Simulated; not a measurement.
# Lu2Si2O7, PBE: a self-consistent calculation at fixed positions

Program: an electronic-structure code (development build), plane waves with its own PAW datasets. The cell is a slab in vacuum. It was generated, and needn't be a real material.

## Input

Lengths are in Å, energies in eV and positions fractional. Keys for the starting density, mixing and convergence are left out.

```yaml
crystal:
  lattice:
    - [5.602811, 0.0, 0.0]
    - [-1.653466, 5.519274, 0.0]
    - [0.0, 0.0, 18.23007979]
  atoms:
    - { symbol: Lu, position: [0.44402, 0.841465, 0.60528398] }
    - { symbol: Lu, position: [0.836392, 0.445076, 0.60080781] }
    - { symbol: Si, position: [0.29117, 0.302521, 0.49654131] }
    - { symbol: Si, position: [0.826126, 0.837752, 0.44998959] }
    - { symbol: O, position: [0.060321, 0.059768, 0.46947965] }
    - { symbol: O, position: [0.420592, 0.41725, 0.41715926] }
    - { symbol: O, position: [0.719466, 0.728045, 0.52869687] }
    - { symbol: O, position: [0.505915, 0.19369, 0.54542165] }
    - { symbol: O, position: [0.924907, 0.612116, 0.39471602] }
    - { symbol: O, position: [0.64163, 0.91826, 0.39738697] }
    - { symbol: O, position: [0.199567, 0.50384, 0.5486776] }
kpoints:
  mp_grid: { grid: [4, 3, 1], shift: [0.0, 0.0, 0.0] }
magnetization:
  spin_polarized: false
scf:
  occupations: { method: fermi_dirac }
hamiltonian:
  pseudopotentials: { kind: paw }
  xc: pbe
basis:
  ecutwfc: 420
efield:
  axis: 3
  dipole_correction: true
```

## Result

- Free energy: -34708.3063 eV per cell, -3155.3006 eV per atom (its zero depends on the PAW datasets)
- Energy extrapolated to zero smearing: -34708.1120 eV per cell
- Valence electrons: 100
- k-points at the start of the run: 7
- Spin: not polarised

Electrons near each atom are the smooth valence density's integral over a sphere (radii in Å: Lu 1.40, Si 1.40, O 0.95). The spheres may overlap, only waves up to 11 Å⁻¹ are summed, and the values aren't ionic charges.

| Atom | Electrons |
|---|---|
| Lu 1 | 22.73 |
| Lu 2 | 22.78 |
| Si 3 | 6.05 |
| Si 4 | 6.98 |
| O 5 | 5.93 |
| O 6 | 5.52 |
| O 7 | 5.82 |
| O 8 | 5.75 |
| O 9 | 5.33 |
| O 10 | 5.58 |
| O 11 | 5.80 |

Long-wave Fourier components of the smooth valence density, as its integral over the cell times exp(-iG·r), in electrons:

| h k l | d, Å | Re | Im |
|---|---|---|---|
| 0 0 1 | 18.230 | -84.4 | 21.3 |
| 0 0 2 | 9.115 | 45.3 | -33.0 |
| 0 0 3 | 6.077 | -0.61 | 31.2 |
| 0 1 0 | 5.519 | -11.5 | 12.6 |
| 1 0 0 | 5.367 | -11.8 | 13.4 |
| 0 1 1 | 5.282 | 5.61 | -14.5 |
| 0 1 -1 | 5.282 | 13.1 | -3.90 |
| 1 0 1 | 5.149 | 6.47 | -16.9 |
| 1 0 -1 | 5.149 | 12.2 | -3.61 |
| 0 1 2 | 4.721 | 1.87 | 9.91 |
| 0 1 -2 | 4.721 | -9.50 | -8.18 |
| 1 0 2 | 4.625 | 1.69 | 13.0 |
| 1 0 -2 | 4.625 | -7.73 | -7.92 |
| 0 0 4 | 4.558 | -32.0 | -19.1 |

This state isn't known to be the ground state.
